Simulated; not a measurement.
# In4S6, PBE: a self-consistent calculation at fixed positions

Program: an electronic-structure code (development build), plane waves with its own PAW datasets. The cell is a known structure type with other elements put in, at an estimated volume. It was generated, and needn't be a real material.

## Input

Lengths are in Å, energies in eV and positions fractional. Keys for the starting density, mixing and convergence are left out.

```yaml
crystal:
  lattice:
    - [3.18129, 5.510154, 0.0]
    - [-3.18129, 5.510154, 0.0]
    - [0.0, -3.673436, 5.608474]
  atoms:
    - { symbol: In, position: [0.35731, 0.35731, 0.07193] }
    - { symbol: In, position: [0.14269, 0.14269, 0.42807] }
    - { symbol: In, position: [0.64269, 0.64269, 0.92807] }
    - { symbol: In, position: [0.85731, 0.85731, 0.57193] }
    - { symbol: S, position: [0.548, 0.952, 0.75] }
    - { symbol: S, position: [0.25, 0.548, 0.75] }
    - { symbol: S, position: [0.952, 0.25, 0.75] }
    - { symbol: S, position: [0.452, 0.048, 0.25] }
    - { symbol: S, position: [0.75, 0.452, 0.25] }
    - { symbol: S, position: [0.048, 0.75, 0.25] }
kpoints:
  mp_grid: { grid: [4, 4, 3], shift: [0.0, 0.0, 0.0] }
magnetization:
  spin_polarized: false
scf:
  occupations: { method: fermi_dirac, width: 0.0303 }
  lower_state_search: "off"
hamiltonian:
  pseudopotentials: { kind: paw }
  xc: pbe
basis:
  ecutwfc: 420
```

## Result

- Free energy: -27807.6771 eV per cell, -2780.7677 eV per atom (its zero depends on the PAW datasets)
- Energy extrapolated to zero smearing: -27807.6771 eV per cell
- Valence electrons: 88
- k-points at the start of the run: 17
- Spin: not polarised

Electrons near each atom are the smooth valence density's integral over a sphere (radii in Å: In 1.40, S 1.32). The spheres may overlap, only waves up to 11 Å⁻¹ are summed, and the values aren't ionic charges.

| Atom | Electrons |
|---|---|
| In 1 | 11.61 |
| In 2 | 11.61 |
| In 3 | 11.61 |
| In 4 | 11.61 |
| S 5 | 5.49 |
| S 6 | 5.49 |
| S 7 | 5.49 |
| S 8 | 5.49 |
| S 9 | 5.49 |
| S 10 | 5.49 |

Long-wave Fourier components of the smooth valence density, as its integral over the cell times exp(-iG·r), in electrons:

| h k l | d, Å | Re | Im |
|---|---|---|---|
| 1 0 -1 | 4.609 | -12.2 | 0.00 |
| 0 1 -1 | 4.609 | -12.2 | 0.00 |
| 1 1 0 | 4.609 | -12.2 | 0.00 |
| 1 0 1 | 3.344 | -27.0 | 0.00 |
| 1 1 -2 | 3.344 | -27.0 | 0.00 |
| 0 1 1 | 3.344 | -27.0 | 0.00 |
| 1 -1 0 | 3.181 | 23.2 | 0.00 |
| 2 1 -1 | 3.181 | 23.2 | 0.00 |
| 1 2 -1 | 3.181 | 23.2 | 0.00 |
| 0 0 2 | 2.804 | 3.55 | 0.00 |
| 1 -1 1 | 2.767 | -11.4 | 0.00 |
| 1 -1 -1 | 2.767 | 11.4 | 0.00 |
| 2 1 0 | 2.767 | 11.4 | 0.00 |
| 2 1 -2 | 2.767 | -11.4 | 0.00 |

This state isn't known to be the ground state.
